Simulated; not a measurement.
# S2Si2Pr2, PBE: a self-consistent calculation at fixed positions

Program: an electronic-structure code (development build), plane waves with its own PAW datasets. The cell is a known structure type with other elements put in, at an estimated volume. It was generated, and needn't be a real material.

## Input

Lengths are in Å, energies in eV and positions fractional. Keys for the starting density, mixing and convergence are left out.

```yaml
crystal:
  lattice:
    - [3.8805522, 0.0, 0.0]
    - [0.0, 3.8805522, 0.0]
    - [0.0, 0.0, 8.53474289]
  atoms:
    - { symbol: S, position: [0.0, 0.0, 0.0] }
    - { symbol: S, position: [0.5, 0.5, 0.0] }
    - { symbol: Si, position: [0.0, 0.5, 0.635] }
    - { symbol: Si, position: [0.5, 0.0, 0.365] }
    - { symbol: Pr, position: [0.0, 0.5, 0.284], spin: 2.0 }
    - { symbol: Pr, position: [0.5, 0.0, 0.716], spin: -2.0 }
kpoints:
  mp_grid: { grid: [5, 5, 2], shift: [0.0, 0.0, 0.0] }
magnetization:
  spin_polarized: true
scf:
  occupations: { method: fermi_dirac }
hamiltonian:
  pseudopotentials: { kind: paw }
  xc: pbe
basis:
  ecutwfc: 420
```

## Result

- Free energy: -16946.9884 eV per cell, -2824.4981 eV per atom (its zero depends on the PAW datasets)
- Energy extrapolated to zero smearing: -16946.7675 eV per cell
- Valence electrons: 46
- k-points at the start of the run: 26 (the crystal's symmetry wasn't imposed)
- Spin: collinear
- Total spin moment of the cell: about 0.0 μB

Electrons near each atom are the smooth valence density's integral over a sphere (radii in Å: S 1.32, Si 1.40, Pr 1.40). The spheres may overlap, only waves up to 11 Å⁻¹ are summed, and the values aren't ionic charges. The spin moments are the program's own, from other spheres that don't overlap.

| Atom | Electrons | Spin moment, μB |
|---|---|---|
| S 1 | 5.11 | 0.00 |
| S 2 | 5.11 | 0.00 |
| Si 3 | 3.25 | -0.01 |
| Si 4 | 3.25 | 0.01 |
| Pr 5 | 10.55 | 1.80 |
| Pr 6 | 10.55 | -1.80 |

Long-wave Fourier components of the smooth valence density, as its integral over the cell times exp(-iG·r), in electrons:

| h k l | d, Å | Re | Im |
|---|---|---|---|
| 0 0 1 | 8.535 | 1.35 | 0.00 |
| 0 0 2 | 4.267 | -7.64 | 0.00 |
| 0 1 1 | 3.533 | 0.00 | 11.0 |
| 0 1 -1 | 3.533 | 0.00 | -11.0 |
| 1 0 1 | 3.533 | 0.00 | -11.0 |
| 1 0 -1 | 3.533 | 0.00 | 11.0 |
| 0 1 2 | 2.871 | 0.00 | -2.52 |
| 0 1 -2 | 2.871 | 0.00 | 2.52 |
| 1 0 2 | 2.871 | 0.00 | 2.52 |
| 1 0 -2 | 2.871 | 0.00 | -2.52 |
| 0 0 3 | 2.845 | 12.4 | 0.00 |
| 1 1 0 | 2.744 | -6.79 | 0.00 |
| 1 -1 0 | 2.744 | -6.80 | 0.00 |
| 1 1 1 | 2.612 | 6.56 | 0.00 |

This state isn't known to be the ground state. An open f shell has many self-consistent states, and a run often ends in a higher one.
